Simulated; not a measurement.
# SrGaTaO6, PBE: a self-consistent calculation at fixed positions

Program: an electronic-structure code (development build), plane waves with its own PAW datasets. The cell is a crystal's, with a point defect. It was generated, and needn't be a real material.

## Input

Lengths are in Å, energies in eV and positions fractional. Keys for the starting density, mixing and convergence are left out.

```yaml
crystal:
  lattice:
    - [-0.045133, 5.687576, -0.057045]
    - [5.827482, -0.045133, 0.032562]
    - [2.86812, 2.86161, -4.113864]
  atoms:
    - { symbol: Sr, position: [0.242805, 0.749727, 0.512657] }
    - { symbol: Ga, position: [0.005295, 0.008396, 0.99575] }
    - { symbol: Ta, position: [0.504154, 0.499969, 0.005717] }
    - { symbol: O, position: [0.254852, 0.249914, 0.502703] }
    - { symbol: O, position: [0.755412, 0.758732, 0.48895] }
    - { symbol: O, position: [0.229929, 0.272058, 0.006842] }
    - { symbol: O, position: [0.263026, 0.762529, 0.011645] }
    - { symbol: O, position: [0.766091, 0.744063, 0.983856] }
    - { symbol: O, position: [0.734509, 0.234506, 0.992195] }
kpoints:
  mp_grid: { grid: [4, 4, 5], shift: [0.5, 0.5, 0.5] }
magnetization:
  spin_polarized: false
scf:
  occupations: { method: cold, width: 0.0452 }
  lower_state_search: "off"
hamiltonian:
  pseudopotentials: { kind: paw }
  xc: pbe
basis:
  ecutwfc: 420
```

## Result

- Free energy: -20667.2677 eV per cell, -2296.3631 eV per atom (its zero depends on the PAW datasets)
- Energy extrapolated to zero smearing: -20667.2666 eV per cell
- Valence electrons: 72
- k-points at the start of the run: 40
- Spin: not polarised

Electrons near each atom are the smooth valence density's integral over a sphere (radii in Å: Sr 1.40, Ga 1.40, Ta 1.40, O 0.95). The spheres may overlap, only waves up to 11 Å⁻¹ are summed, and the values aren't ionic charges.

| Atom | Electrons |
|---|---|
| Sr 1 | 7.96 |
| Ga 2 | 12.39 |
| Ta 3 | 11.50 |
| O 4 | 5.60 |
| O 5 | 5.56 |
| O 6 | 5.60 |
| O 7 | 5.57 |
| O 8 | 5.64 |
| O 9 | 5.59 |

Long-wave Fourier components of the smooth valence density, as its integral over the cell times exp(-iG·r), in electrons:

| h k l | d, Å | Re | Im |
|---|---|---|---|
| 0 1 0 | 4.775 | 1.72 | 6.29 |
| 0 1 1 | 4.726 | 0.98 | -6.66 |
| 1 0 1 | 4.717 | 0.99 | 7.30 |
| 1 0 0 | 4.630 | 2.09 | -6.77 |
| 1 -1 0 | 4.101 | 22.6 | 0.31 |
| 0 0 1 | 4.101 | 22.8 | 0.37 |
| 1 1 1 | 4.038 | 22.3 | -1.12 |
| 1 -1 1 | 2.932 | 10.7 | 0.60 |
| 0 2 1 | 2.913 | 11.2 | -0.96 |
| 1 1 2 | 2.887 | 10.2 | -1.60 |
| 1 -1 -1 | 2.869 | 10.2 | 0.98 |
| 1 1 0 | 2.868 | 10.4 | 0.30 |
| 2 0 1 | 2.843 | 10.7 | -1.66 |
| 1 -2 0 | 2.500 | 0.41 | 4.07 |

This state isn't known to be the ground state.
